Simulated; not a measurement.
# O10Sr2CsTa3, a composed functional: a self-consistent calculation at fixed positions

Program: an electronic-structure code (development build), plane waves with its own PAW datasets. The cell is strained, with displaced atoms. It was generated, and needn't be a real material.

## Input

Lengths are in Å, energies in eV and positions fractional. Keys for the starting density, mixing and convergence are left out.

```yaml
crystal:
  lattice:
    - [4.02318745, -0.00014573, 0.00049527]
    - [-0.00014573, 4.01493865, 0.00570771]
    - [0.00197345, 0.02274286, 16.04788043]
  atoms:
    - { symbol: O, position: [0.00098326, 0.50776437, 0.25381073] }
    - { symbol: O, position: [0.50844691, 0.00388576, 0.25827063] }
    - { symbol: O, position: [0.99878747, 0.51050912, 0.74543532] }
    - { symbol: O, position: [0.50195837, 0.00473681, 0.7415633] }
    - { symbol: Sr, position: [0.49315468, 0.49636066, 0.14520018] }
    - { symbol: Sr, position: [0.49708564, 0.48726161, 0.85441] }
    - { symbol: O, position: [0.007832, 0.99695798, 0.39448812] }
    - { symbol: O, position: [0.00152208, 4.174e-05, 0.60391011] }
    - { symbol: Cs, position: [0.49484245, 0.50216102, 0.5033842] }
    - { symbol: Ta, position: [0.9989743, 0.01004305, 0.28576788] }
    - { symbol: Ta, position: [0.9984492, 0.99204529, 0.71465713] }
    - { symbol: O, position: [0.01692591, 0.99989656, 0.12673646] }
    - { symbol: O, position: [0.00871211, 0.00242838, 0.87334972] }
    - { symbol: O, position: [0.00402547, 0.50766229, 0.0005358] }
    - { symbol: O, position: [0.50913226, 0.99978285, 0.99765036] }
    - { symbol: Ta, position: [0.99648559, 0.99525181, 0.00195778] }
kpoints:
  mp_grid: { grid: [5, 5, 2], shift: [0.0, 0.5, 0.5] }
magnetization:
  spin_polarized: false
scf:
  occupations: { method: fermi_dirac }
  lower_state_search: "off"
hamiltonian:
  pseudopotentials: { kind: paw }
  xc: { exchange: { rpbe: 0.44, b88: 0.56 }, correlation: lyp }
basis:
  ecutwfc: 420
```

## Result

- Free energy: -48348.1898 eV per cell, -3021.7619 eV per atom (its zero depends on the PAW datasets)
- Energy extrapolated to zero smearing: -48348.1898 eV per cell
- Valence electrons: 128
- k-points at the start of the run: 25
- Spin: not polarised

Electrons near each atom are the smooth valence density's integral over a sphere (radii in Å: O 0.95, Sr 1.40, Cs 1.40, Ta 1.40). The spheres may overlap, only waves up to 11 Å⁻¹ are summed, and the values aren't ionic charges.

| Atom | Electrons |
|---|---|
| O 1 | 5.75 |
| O 2 | 5.75 |
| O 3 | 5.75 |
| O 4 | 5.75 |
| Sr 5 | 8.00 |
| Sr 6 | 8.00 |
| O 7 | 5.77 |
| O 8 | 5.74 |
| Cs 9 | 6.68 |
| Ta 10 | 11.82 |
| Ta 11 | 11.74 |
| O 12 | 5.70 |
| O 13 | 5.68 |
| O 14 | 5.79 |
| O 15 | 5.78 |
| Ta 16 | 11.69 |

Long-wave Fourier components of the smooth valence density, as the integral over the cell of the density times exp(-iG·r), in electrons:

| h k l | d, Å | Re | Im |
|---|---|---|---|
| 0 0 1 | 16.048 | 20.1 | 0.08 |
| 0 0 2 | 8.024 | -15.0 | -0.44 |
| 0 0 3 | 5.349 | 12.5 | 0.23 |
| 1 0 0 | 4.023 | 29.0 | -0.84 |
| 0 1 0 | 4.015 | 29.0 | 0.18 |
| 0 0 4 | 4.012 | 24.0 | -0.74 |
| 1 0 1 | 3.903 | 0.76 | -0.45 |
| 1 0 -1 | 3.902 | 1.40 | 0.20 |
| 0 1 1 | 3.897 | -0.02 | -0.15 |
| 0 1 -1 | 3.892 | 1.12 | 0.07 |
| 1 0 2 | 3.597 | -5.23 | -0.37 |
| 1 0 -2 | 3.596 | -4.79 | -0.06 |
| 0 1 2 | 3.595 | -4.24 | 0.78 |
| 0 1 -2 | 3.587 | -5.58 | 0.19 |

This state isn't known to be the ground state.
